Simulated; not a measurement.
# B2PrCo3, r2SCAN: a self-consistent calculation at fixed positions

Program: an electronic-structure code (development build), plane waves with its own PAW datasets. The cell is a slab in vacuum. It was generated, and needn't be a real material.

## Input

Lengths are in Å, energies in eV and positions fractional. Keys for the starting density, mixing and convergence are left out.

```yaml
crystal:
  lattice:
    - [5.494027, 0.0, 0.0]
    - [2.51031, -4.787784, 0.0]
    - [0.0, 0.0, 13.359507]
  atoms:
    - { symbol: B, position: [0.293077, 0.344153, 0.054387] }
    - { symbol: B, position: [0.711308, 0.606208, 0.052498] }
    - { symbol: Pr, position: [0.996312, 0.003779, 0.048812] }
    - { symbol: Co, position: [0.541254, 0.470462, 0.184388] }
    - { symbol: Co, position: [0.985437, 0.524384, 0.186586] }
    - { symbol: Co, position: [0.512372, 0.994537, 0.179677] }
kpoints:
  mp_grid: { grid: [4, 4, 1], shift: [0.0, 0.0, 0.0] }
magnetization:
  spin_polarized: false
scf:
  occupations: { method: fermi_dirac }
  lower_state_search: standard
hamiltonian:
  pseudopotentials: { kind: paw }
  xc: r2scan
basis:
  ecutwfc: 500
```

## Result

- Free energy: -22644.4621 eV per cell, -3774.0770 eV per atom (its zero depends on the PAW datasets)
- Energy extrapolated to zero smearing: -22644.1634 eV per cell
- Valence electrons: 70
- k-points at the start of the run: 10
- Spin: not polarised

Electrons near each atom are the smooth valence density's integral over a sphere (radii in Å: B 1.15, Pr 1.40, Co 1.39). The spheres may overlap, only waves up to 11 Å⁻¹ are summed, and the values aren't ionic charges.

| Atom | Electrons |
|---|---|
| B 1 | 2.21 |
| B 2 | 2.26 |
| Pr 3 | 10.25 |
| Co 4 | 16.26 |
| Co 5 | 16.31 |
| Co 6 | 16.21 |

Long-wave Fourier components of the smooth valence density, as its integral over the cell times exp(-iG·r), in electrons:

| h k l | d, Å | Re | Im |
|---|---|---|---|
| 0 0 1 | 13.360 | 37.5 | -51.5 |
| 0 0 2 | 6.680 | -19.2 | -44.7 |
| 1 0 0 | 4.866 | -6.81 | 6.64 |
| 0 1 0 | 4.788 | -8.74 | -0.69 |
| 1 1 0 | 4.663 | -8.58 | 0.08 |
| 1 0 1 | 4.572 | 6.51 | 13.2 |
| 1 0 -1 | 4.572 | -5.13 | -7.68 |
| 0 1 1 | 4.507 | -0.13 | 10.9 |
| 0 1 -1 | 4.507 | 0.25 | -12.2 |
| 0 0 3 | 4.453 | -34.5 | 3.19 |
| 1 1 1 | 4.402 | -0.07 | 11.2 |
| 1 1 -1 | 4.402 | -0.72 | -11.5 |
| 1 0 2 | 3.933 | 18.2 | 3.08 |
| 1 0 -2 | 3.933 | 9.10 | -10.8 |

This state isn't known to be the ground state.
